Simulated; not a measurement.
# Pd2LaAl3, r2SCAN: a self-consistent calculation at fixed positions

Program: an electronic-structure code (development build), plane waves with its own PAW datasets. The cell matches entry 1522022 of the Crystallography Open Database, at 0.999 times its volume per atom.

## Input

Lengths are in Å, energies in eV and positions fractional. Keys for the starting density, mixing and convergence are left out.

```yaml
crystal:
  lattice:
    - [5.506546, 0.0, 0.0]
    - [-2.753273, 4.768812, 0.0]
    - [0.0, 0.0, 4.225441]
  atoms:
    - { symbol: Pd, position: [0.3333, 0.6667, 0.0] }
    - { symbol: Pd, position: [0.6666, 0.3333, 0.0] }
    - { symbol: La, position: [0.0, 0.0, 0.0] }
    - { symbol: Al, position: [0.5, 0.0, 0.5] }
    - { symbol: Al, position: [0.5, 0.5, 0.5] }
    - { symbol: Al, position: [0.0, 0.5, 0.5] }
kpoints:
  mp_grid: { grid: [4, 4, 4], shift: [0.0, 0.0, 0.5] }
magnetization:
  spin_polarized: false
scf:
  occupations: { method: fermi_dirac }
  lower_state_search: "off"
hamiltonian:
  pseudopotentials: { kind: paw }
  xc: r2scan
basis:
  ecutwfc: 500
```

## Result

- Free energy: -21862.6891 eV per cell, -3643.7815 eV per atom (its zero depends on the PAW datasets)
- Energy extrapolated to zero smearing: -21862.6353 eV per cell
- Valence electrons: 56
- k-points at the start of the run: 14
- Spin: not polarised

Electrons near each atom are the smooth valence density's integral over a sphere (radii in Å: Pd 1.40, La 1.40, Al 1.40). The spheres may overlap, only waves up to 11 Å⁻¹ are summed, and the values aren't ionic charges.

| Atom | Electrons |
|---|---|
| Pd 1 | 17.48 |
| Pd 2 | 17.48 |
| La 3 | 8.20 |
| Al 4 | 2.24 |
| Al 5 | 2.24 |
| Al 6 | 2.24 |

Long-wave Fourier components of the smooth valence density, as its integral over the cell times exp(-iG·r), in electrons:

| h k l | d, Å | Re | Im |
|---|---|---|---|
| 0 1 0 | 4.769 | -9.57 | 0.00 |
| 1 0 0 | 4.769 | -9.58 | 0.00 |
| 1 -1 0 | 4.769 | -9.58 | 0.00 |
| 0 0 1 | 4.225 | 31.0 | 0.00 |
| 0 1 1 | 3.163 | -7.23 | 0.00 |
| 0 1 -1 | 3.163 | -7.23 | 0.00 |
| 1 0 1 | 3.163 | -7.23 | 0.00 |
| 1 0 -1 | 3.163 | -7.23 | 0.00 |
| 1 -1 1 | 3.163 | -7.23 | 0.00 |
| 1 -1 -1 | 3.163 | -7.23 | 0.00 |
| 1 1 0 | 2.753 | 24.7 | 0.01 |
| 1 -2 0 | 2.753 | 24.7 | 0.01 |
| 2 -1 0 | 2.753 | 24.7 | 0.01 |
| 0 2 0 | 2.384 | -6.81 | 0.00 |

This state isn't known to be the ground state.
